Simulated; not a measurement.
# La2As2, PBE0 with spin-orbit coupling: a self-consistent calculation at fixed positions

Program: an electronic-structure code (development build), plane waves with its own PAW datasets. The cell is a known structure type with other elements put in, then strained and with its atoms displaced. It was generated, and needn't be a real material.

## Input

Lengths are in Å, energies in eV and positions fractional. Keys for the starting density, mixing and convergence are left out.

```yaml
crystal:
  lattice:
    - [3.930249, 0.03205, 0.02329]
    - [-1.937369, 3.414202, -0.031493]
    - [-1.903654, 1.075997, 8.752571]
  atoms:
    - { symbol: La, position: [0.126454, 0.689794, 0.652972] }
    - { symbol: La, position: [0.735243, 0.24207, 0.323932] }
    - { symbol: As, position: [0.351833, 0.547515, 0.15705] }
    - { symbol: As, position: [0.665854, 0.304086, 0.881755] }
kpoints:
  mp_grid: { grid: [3, 3, 1], shift: [0, 0, 0] }
magnetization:
  noncollinear: true
  spin_orbit: true
scf:
  occupations: { method: fermi_dirac, width: 0.0657 }
hamiltonian:
  pseudopotentials: { kind: paw_fr }
  xc: pbe0
basis:
  ecutwfc: 420
```

## Result

The hybrid ran on the mesh above. Its free energy and density were then corrected to a 5×5×2 mesh, by adding the change that a PBE run showed between the two meshes.

- Free energy: -22216.3218 eV per cell, -5554.0804 eV per atom (its zero depends on the PAW datasets)
- Valence electrons: 52
- k-points at the start of the run: 5
- Spin: spinor wavefunctions, with every site's spin moment under 0.01 μB

Electrons near each atom are the smooth valence density's integral over a sphere (radii in Å: La 1.40, As 1.40). The spheres may overlap, only waves up to 11 Å⁻¹ are summed, and the values aren't ionic charges.

| Atom | Electrons |
|---|---|
| La 1 | 8.27 |
| La 2 | 8.47 |
| As 3 | 14.20 |
| As 4 | 13.85 |

Long-wave Fourier components of the smooth valence density, as its integral over the cell times exp(-iG·r), in electrons:

| h k l | d, Å | Re | Im |
|---|---|---|---|
| 0 0 1 | 8.770 | 8.66 | -2.98 |
| 0 0 2 | 4.385 | -10.1 | 0.11 |
| 1 0 0 | 3.407 | -9.15 | 2.01 |
| 0 1 0 | 3.406 | -15.6 | -7.46 |
| 1 -1 -1 | 3.351 | -14.0 | 7.76 |
| 1 0 -1 | 3.319 | -2.39 | -2.86 |
| 0 1 1 | 3.309 | -5.54 | -1.45 |
| 1 -1 0 | 3.292 | -12.0 | -0.09 |
| 0 1 -1 | 3.056 | -9.20 | -10.1 |
| 1 0 1 | 3.050 | -15.2 | 6.19 |
| 1 -1 -2 | 2.991 | -13.1 | 5.56 |
| 0 0 3 | 2.923 | -8.43 | 7.66 |
| 1 0 -2 | 2.870 | 22.2 | 4.57 |
| 1 -1 1 | 2.869 | 14.6 | -6.26 |

This state isn't known to be the ground state.
